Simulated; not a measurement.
# BiNaF6W2Rh6, a composed functional: a self-consistent calculation at fixed positions

Program: an electronic-structure code (development build), plane waves with its own PAW datasets. The cell is a stack of two films. It was generated, and needn't be a real material.

## Input

Lengths are in Å, energies in eV and positions fractional. Keys for the starting density, mixing and convergence are left out.

```yaml
crystal:
  lattice:
    - [5.336716, -0.061141, -0.230441]
    - [-2.397121, -4.911402, -0.035593]
    - [-0.394626, 0.288243, 10.18289]
  atoms:
    - { symbol: Bi, position: [0.344398, 0.798566, 0.347175] }
    - { symbol: Na, position: [0.976802, 0.114478, 0.102124] }
    - { symbol: F, position: [0.754638, 0.398855, 0.050317] }
    - { symbol: F, position: [0.576803, 0.205847, 0.362443] }
    - { symbol: F, position: [0.628049, 0.750165, 0.253205] }
    - { symbol: F, position: [0.215925, 0.837698, 0.150843] }
    - { symbol: F, position: [0.112851, 0.393804, 0.337015] }
    - { symbol: F, position: [0.049774, 0.833101, 0.437806] }
    - { symbol: W, position: [0.10069, 0.821307, 0.631676] }
    - { symbol: W, position: [0.762107, 0.139607, 0.840707] }
    - { symbol: Rh, position: [0.100071, 0.309369, 0.631478] }
    - { symbol: Rh, position: [0.255815, 0.632571, 0.841613] }
    - { symbol: Rh, position: [0.598135, 0.815914, 0.631585] }
    - { symbol: Rh, position: [0.76006, 0.641645, 0.840744] }
    - { symbol: Rh, position: [0.596438, 0.30906, 0.632646] }
    - { symbol: Rh, position: [0.263476, 0.141981, 0.839972] }
kpoints:
  mp_grid: { grid: [4, 4, 2], shift: [0.5, 0.5, 0.5] }
magnetization:
  spin_polarized: false
scf:
  occupations: { method: fermi_dirac }
  lower_state_search: "off"
hamiltonian:
  pseudopotentials: { kind: paw }
  xc: { exchange: r2scan, correlation: pbesol }
basis:
  ecutwfc: 500
```

## Result

- Free energy: -78137.4691 eV per cell, -4883.5918 eV per atom (its zero depends on the PAW datasets)
- Energy extrapolated to zero smearing: -78137.3237 eV per cell
- Valence electrons: 196
- k-points at the start of the run: 16
- Spin: not polarised

Electrons near each atom are the smooth valence density's integral over a sphere (radii in Å: Bi 1.40, Na 1.40, F 0.96, W 1.40, Rh 1.40). The spheres may overlap, only waves up to 11 Å⁻¹ are summed, and the values aren't ionic charges.

| Atom | Electrons |
|---|---|
| Bi 1 | 13.20 |
| Na 2 | 8.22 |
| F 3 | 6.63 |
| F 4 | 6.73 |
| F 5 | 6.78 |
| F 6 | 6.72 |
| F 7 | 6.75 |
| F 8 | 6.87 |
| W 9 | 12.43 |
| W 10 | 12.27 |
| Rh 11 | 16.33 |
| Rh 12 | 16.31 |
| Rh 13 | 16.41 |
| Rh 14 | 16.30 |
| Rh 15 | 16.32 |
| Rh 16 | 16.40 |

Long-wave Fourier components of the smooth valence density, as its integral over the cell times exp(-iG·r), in electrons:

| h k l | d, Å | Re | Im |
|---|---|---|---|
| 0 0 1 | 10.145 | -13.4 | 52.5 |
| 0 0 2 | 5.072 | -31.9 | 5.39 |
| 0 1 0 | 4.933 | 4.55 | 7.48 |
| 1 0 0 | 4.806 | 0.51 | -8.13 |
| 1 -1 0 | 4.560 | -9.63 | 0.61 |
| 0 1 -1 | 4.536 | -13.1 | 2.03 |
| 1 0 -1 | 4.518 | 13.5 | 7.98 |
| 0 1 1 | 4.342 | 6.61 | -12.8 |
| 1 -1 -1 | 4.225 | 2.14 | -15.3 |
| 1 0 1 | 4.187 | 3.18 | 6.04 |
| 1 -1 1 | 4.096 | 9.80 | 9.74 |
| 1 0 -2 | 3.673 | -2.19 | 13.7 |
| 0 1 -2 | 3.639 | 11.6 | -3.38 |
| 1 -1 -2 | 3.463 | -5.19 | -2.14 |

This state isn't known to be the ground state.
